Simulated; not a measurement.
# La3Br3Ga, Hartree-Fock: a self-consistent calculation at fixed positions

Program: an electronic-structure code (development build), plane waves with its own PAW datasets. The cell is strained, with displaced atoms. It was generated, and needn't be a real material.

## Input

Lengths are in Å, energies in eV and positions fractional. Keys for the starting density, mixing and convergence are left out.

```yaml
crystal:
  lattice:
    - [6.10146, -0.000439, -0.000149]
    - [-0.000439, 6.097357, 0.004395]
    - [-0.000149, 0.004395, 6.11225]
  atoms:
    - { symbol: La, position: [0.500899, 0.506984, 0.008825] }
    - { symbol: La, position: [0.004471, 0.491566, 0.509763] }
    - { symbol: La, position: [0.513934, 0.991844, 0.494348] }
    - { symbol: Br, position: [0.482918, 0.998548, 0.998219] }
    - { symbol: Br, position: [0.994557, 0.491401, 0.995393] }
    - { symbol: Br, position: [0.002392, 0.008906, 0.507831] }
    - { symbol: Ga, position: [0.50682, 0.499066, 0.48391] }
kpoints:
  mp_grid: { grid: [2, 2, 2], shift: [0, 0, 0] }
magnetization:
  spin_polarized: false
scf:
  occupations: { method: cold, width: 0.0999 }
hamiltonian:
  pseudopotentials: { kind: paw }
  xc: hf
basis:
  ecutwfc: 420
```

## Result

The hybrid ran on the mesh above. Its free energy and density were then corrected to a 3×3×3 mesh, by adding the change that a PBE run showed between the two meshes.

- Free energy: -30524.8777 eV per cell, -4360.6968 eV per atom (its zero depends on the PAW datasets)
- Valence electrons: 67
- k-points at the start of the run: 8
- Spin: not polarised

Electrons near each atom are the smooth valence density's integral over a sphere (radii in Å: La 1.40, Br 1.40, Ga 1.40). The spheres may overlap, only waves up to 11 Å⁻¹ are summed, and the values aren't ionic charges.

| Atom | Electrons |
|---|---|
| La 1 | 8.04 |
| La 2 | 8.05 |
| La 3 | 8.04 |
| Br 4 | 6.25 |
| Br 5 | 6.24 |
| Br 6 | 6.25 |
| Ga 7 | 12.21 |

Long-wave Fourier components of the smooth valence density, as its integral over the cell times exp(-iG·r), in electrons:

| h k l | d, Å | Re | Im |
|---|---|---|---|
| 0 0 1 | 6.112 | -14.5 | -0.99 |
| 1 0 0 | 6.101 | -14.5 | 0.55 |
| 0 1 0 | 6.097 | -14.6 | -0.29 |
| 0 1 1 | 4.320 | 0.24 | 1.40 |
| 1 0 -1 | 4.318 | 0.11 | -3.50 |
| 1 0 1 | 4.318 | 0.26 | 1.32 |
| 0 1 -1 | 4.314 | 0.16 | -0.62 |
| 1 -1 0 | 4.313 | 0.34 | 0.92 |
| 1 1 0 | 4.313 | 0.29 | -1.95 |
| 1 -1 -1 | 3.526 | -6.20 | 0.52 |
| 1 1 1 | 3.525 | -6.16 | -1.82 |
| 1 -1 1 | 3.522 | -6.28 | -2.27 |
| 1 1 -1 | 3.522 | -6.16 | 0.96 |
| 0 0 2 | 3.056 | 29.8 | 1.24 |

This state isn't known to be the ground state.
